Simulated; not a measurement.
# Pd4Na2, a composed functional: a self-consistent calculation at fixed positions

Program: an electronic-structure code (development build), plane waves with its own PAW datasets. The cell is a known structure type with other elements put in, then strained and with its atoms displaced. It was generated, and needn't be a real material.

## Input

Lengths are in Å, energies in eV and positions fractional. Keys for the starting density, mixing and convergence are left out.

```yaml
crystal:
  lattice:
    - [0.024189, 3.811709, 3.859726]
    - [3.731041, 0.030829, 3.853086]
    - [3.70452, 3.778548, 0.05735]
  atoms:
    - { symbol: Pd, position: [0.60458, 0.60232, 0.659836], spin: 1.0 }
    - { symbol: Pd, position: [0.117721, 0.690839, 0.603885], spin: 1.0 }
    - { symbol: Pd, position: [0.609749, 0.63926, 0.168084], spin: 1.0 }
    - { symbol: Pd, position: [0.671624, 0.143958, 0.589724], spin: 1.0 }
    - { symbol: Na, position: [0.016726, 0.039235, 0.894137] }
    - { symbol: Na, position: [0.262328, 0.284966, 0.182528] }
kpoints:
  mp_grid: { grid: [3, 3, 3], shift: [0, 0, 0] }
magnetization:
  spin_polarized: true
scf:
  occupations: { method: fermi_dirac }
hamiltonian:
  pseudopotentials: { kind: paw }
  xc:
    exchange: pbe
    correlation: pbe
    exx: { coeff: 0.144, omega: 0.279 }
basis:
  ecutwfc: 420
```

## Result

The hybrid ran on the mesh above. Its free energy and density were then corrected to a 4×4×4 mesh, by adding the change that a PBE run showed between the two meshes.

- Free energy: -30869.5741 eV per cell, -5144.9290 eV per atom (its zero depends on the PAW datasets)
- Valence electrons: 90
- k-points at the start of the run: 14
- Spin: collinear, with every site's spin moment under 0.01 μB

Electrons near each atom are the smooth valence density's integral over a sphere (radii in Å: Pd 1.40, Na 1.40). The spheres may overlap, only waves up to 11 Å⁻¹ are summed, and the values aren't ionic charges.

| Atom | Electrons |
|---|---|
| Pd 1 | 17.42 |
| Pd 2 | 17.47 |
| Pd 3 | 17.43 |
| Pd 4 | 17.49 |
| Na 5 | 8.44 |
| Na 6 | 8.40 |

Long-wave Fourier components of the smooth valence density, as its integral over the cell times exp(-iG·r), in electrons:

| h k l | d, Å | Re | Im |
|---|---|---|---|
| 1 1 1 | 4.396 | -21.1 | -2.30 |
| 1 0 0 | 4.358 | -11.9 | 12.8 |
| 0 1 0 | 4.349 | -11.5 | 12.7 |
| 0 0 1 | 4.309 | -15.3 | 13.9 |
| 1 1 0 | 3.827 | 14.0 | -1.92 |
| 1 0 1 | 3.779 | -2.92 | 1.05 |
| 0 1 1 | 3.705 | -1.86 | 1.08 |
| 2 1 1 | 2.712 | 11.5 | -5.03 |
| 1 2 1 | 2.680 | 10.4 | -9.02 |
| 0 1 -1 | 2.667 | 7.40 | -8.95 |
| 1 -1 0 | 2.647 | 13.4 | 0.71 |
| 1 1 2 | 2.645 | 10.3 | 14.8 |
| 1 0 -1 | 2.644 | 8.70 | -11.9 |
| 2 2 1 | 2.317 | 11.7 | -20.0 |

This state isn't known to be the ground state.
